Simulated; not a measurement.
# S2, r2SCAN: a self-consistent calculation at fixed positions

Program: an electronic-structure code (development build), plane waves with its own PAW datasets. The system is an isolated atom, molecule or cluster in a periodic box.

## Input

Lengths are in Å, energies in eV and positions fractional. Keys for the starting density, mixing and convergence are left out.

```yaml
crystal:
  lattice:
    - [13.171596, 0.0, 0.0]
    - [0.0, 9.980312, 0.0]
    - [0.0, 0.0, 13.394256]
  atoms:
    - { symbol: S, position: [0.356837, 0.573691, 0.889291] }
    - { symbol: S, position: [0.262618, 0.540425, 0.778729] }
kpoints:
  mp_grid: { grid: [1, 1, 1], shift: [0.0, 0.0, 0.0] }
magnetization:
  spin_polarized: false
scf:
  occupations: { method: methfessel_paxton, width: 0.2593 }
  lower_state_search: "off"
hamiltonian:
  pseudopotentials: { kind: paw }
  xc: r2scan
basis:
  ecutwfc: 500
```

## Result

- Free energy: -1809.7091 eV per cell, -904.8546 eV per atom (its zero depends on the PAW datasets)
- Energy extrapolated to zero smearing: -1809.6725 eV per cell
- Valence electrons: 12
- k-points at the start of the run: 1
- Spin: not polarised

Electrons near each atom are the smooth valence density's integral over a sphere (radii in Å: S 1.32). The spheres may overlap, only waves up to 11 Å⁻¹ are summed, and the values aren't ionic charges.

| Atom | Electrons |
|---|---|
| S 1 | 5.24 |
| S 2 | 5.24 |

Long-wave Fourier components of the smooth valence density, as its integral over the cell times exp(-iG·r), in electrons:

| h k l | d, Å | Re | Im |
|---|---|---|---|
| 0 0 1 | 13.394 | 5.44 | 9.33 |
| 1 0 0 | 13.172 | -4.02 | -10.2 |
| 0 1 0 | 9.980 | -10.3 | 3.86 |
| 1 0 1 | 9.392 | 5.46 | -6.92 |
| 1 0 -1 | 9.392 | -10.8 | -1.66 |
| 0 1 1 | 8.003 | -7.39 | -6.03 |
| 0 1 -1 | 8.003 | -1.73 | 10.1 |
| 1 1 0 | 7.955 | 6.52 | 7.23 |
| 1 -1 0 | 7.955 | 0.17 | 10.4 |
| 1 1 1 | 6.840 | -2.27 | 7.11 |
| 1 1 -1 | 6.840 | 9.84 | -2.06 |
| 1 -1 1 | 6.840 | -7.44 | 4.51 |
| 1 -1 -1 | 6.840 | 8.68 | 4.87 |
| 0 0 2 | 6.697 | -3.82 | 6.75 |

This state isn't known to be the ground state.
